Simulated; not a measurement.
# Cs4Br2, a composed functional: a self-consistent calculation at fixed positions

Program: an electronic-structure code (development build), plane waves with its own PAW datasets. The cell is a known structure type with other elements put in, at an estimated volume. It was generated, and needn't be a real material.

## Input

Lengths are in Å, energies in eV and positions fractional. Keys for the starting density, mixing and convergence are left out.

```yaml
crystal:
  lattice:
    - [3.331343, 5.770052, 0.0]
    - [-3.331343, 5.770052, 0.0]
    - [0.0, 0.0, 9.188478]
  atoms:
    - { symbol: Cs, position: [0.0, 0.0, 0.0] }
    - { symbol: Cs, position: [0.0, 0.0, 0.5] }
    - { symbol: Br, position: [0.3333, 0.3334, 0.25] }
    - { symbol: Br, position: [0.6666, 0.6667, 0.75] }
    - { symbol: Cs, position: [0.6667, 0.6666, 0.25] }
    - { symbol: Cs, position: [0.3334, 0.3333, 0.75] }
kpoints:
  mp_grid: { grid: [3, 3, 2], shift: [0.0, 0.0, 0.0] }
magnetization:
  spin_polarized: false
scf:
  occupations: { method: fermi_dirac, width: 0.0779 }
  lower_state_search: "off"
hamiltonian:
  pseudopotentials: { kind: paw }
  xc:
    exchange: { pbe: { weight: 1.0, kappa: 0.747, mu: 0.2518 } }
    correlation: lyp
basis:
  ecutwfc: 420
```

## Result

- Free energy: -28383.7912 eV per cell, -4730.6319 eV per atom (its zero depends on the PAW datasets)
- Energy extrapolated to zero smearing: -28383.7363 eV per cell
- Valence electrons: 50
- k-points at the start of the run: 8
- Spin: not polarised

Electrons near each atom are the smooth valence density's integral over a sphere (radii in Å: Cs 1.40, Br 1.40). The spheres may overlap, only waves up to 11 Å⁻¹ are summed, and the values aren't ionic charges.

| Atom | Electrons |
|---|---|
| Cs 1 | 6.64 |
| Cs 2 | 6.64 |
| Br 3 | 6.01 |
| Br 4 | 6.01 |
| Cs 5 | 6.65 |
| Cs 6 | 6.65 |

Long-wave Fourier components of the smooth valence density, as its integral over the cell times exp(-iG·r), in electrons:

| h k l | d, Å | Re | Im |
|---|---|---|---|
| 1 0 0 | 5.770 | 0.64 | 0.00 |
| 0 1 0 | 5.770 | 0.64 | 0.00 |
| 1 1 0 | 5.770 | 0.65 | 0.00 |
| 1 0 1 | 4.886 | 0.69 | -0.01 |
| 1 0 -1 | 4.886 | -0.69 | 0.01 |
| 0 1 1 | 4.886 | 0.69 | 0.01 |
| 0 1 -1 | 4.886 | -0.69 | -0.01 |
| 1 1 1 | 4.886 | -0.69 | 0.00 |
| 1 1 -1 | 4.886 | 0.69 | 0.00 |
| 0 0 2 | 4.594 | -10.1 | 0.00 |
| 0 1 2 | 3.594 | 15.9 | 0.00 |
| 0 1 -2 | 3.594 | 15.9 | 0.00 |
| 1 0 2 | 3.594 | 15.9 | 0.00 |
| 1 0 -2 | 3.594 | 15.9 | 0.00 |

This state isn't known to be the ground state.
